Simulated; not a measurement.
# SmCl2, PBE +U with spin-orbit coupling: a self-consistent calculation at fixed positions

Program: an electronic-structure code (development build), plane waves with its own PAW datasets. The cell is a known structure type with other elements put in, at an estimated volume. It was generated, and needn't be a real material.

## Input

Lengths are in Å, energies in eV and positions fractional. Keys for the starting density, mixing and convergence are left out.

```yaml
crystal:
  lattice:
    - [0.0, 3.45554746, 3.45554746]
    - [3.45554746, 0.0, 3.45554746]
    - [3.45554746, 3.45554746, 0.0]
  atoms:
    - { symbol: Sm, position: [0.0, 0.0, 0.0] }
    - { symbol: Cl, position: [0.25, 0.25, 0.25] }
    - { symbol: Cl, position: [0.75, 0.75, 0.75] }
kpoints:
  mp_grid: { grid: [5, 5, 5], shift: [0.0, 0.0, 0.0] }
magnetization:
  noncollinear: true
  spin_orbit: true
scf:
  occupations: { method: fermi_dirac, width: 0.0142 }
hamiltonian:
  pseudopotentials: { kind: paw_fr }
  xc: pbe
  hubbard:
    projectors: all-electron-ortho-atomic
    sites: [{ species: Sm, l: f, u_eff: 4.88 }]
basis:
  ecutwfc: 420
```

## Result

- Free energy: -10414.5519 eV per cell, -3471.5173 eV per atom (its zero depends on the PAW datasets)
- Energy extrapolated to zero smearing: -10414.5519 eV per cell
- Valence electrons: 30
- k-points at the start of the run: 10
- Spin: spinor wavefunctions, with every site's spin moment under 0.01 μB

Electrons near each atom are the smooth valence density's integral over a sphere (radii in Å: Sm 1.40, Cl 1.28). The spheres may overlap, only waves up to 11 Å⁻¹ are summed, and the values aren't ionic charges.

| Atom | Electrons |
|---|---|
| Sm 1 | 13.73 |
| Cl 2 | 6.27 |
| Cl 3 | 6.27 |

Eigenvalues of the Hubbard occupation matrices (spin and orbital together):

- Sm 1 4f: 0.00 0.00 0.00 0.00 0.00 0.00 0.01 0.01 1.00 1.00 1.00 1.00 1.00 1.00

Long-wave Fourier components of the smooth valence density, as the integral over the cell of the density times exp(-iG·r), in electrons:

| h k l | d, Å | Re | Im |
|---|---|---|---|
| 1 1 1 | 3.990 | 11.0 | 0.00 |
| 0 0 1 | 3.990 | 11.0 | 0.00 |
| 0 1 0 | 3.990 | 11.0 | 0.00 |
| 1 0 0 | 3.990 | 11.0 | 0.00 |
| 0 1 1 | 3.455 | 1.47 | 0.00 |
| 1 0 1 | 3.455 | 1.47 | 0.00 |
| 1 1 0 | 3.455 | 1.47 | 0.00 |
| 1 1 2 | 2.443 | 12.0 | 0.00 |
| 1 2 1 | 2.443 | 12.0 | 0.00 |
| 1 -1 0 | 2.443 | 12.0 | 0.00 |
| 2 1 1 | 2.443 | 12.0 | 0.00 |
| 0 1 -1 | 2.443 | 12.0 | 0.00 |
| 1 0 -1 | 2.443 | 12.0 | 0.00 |
| 0 1 2 | 2.084 | 5.67 | 0.00 |

A later search on this cell and these settings reached a state 1457 meV per atom lower, so the state above isn't the ground state. An open f shell has many self-consistent states, and a run often ends in a higher one.
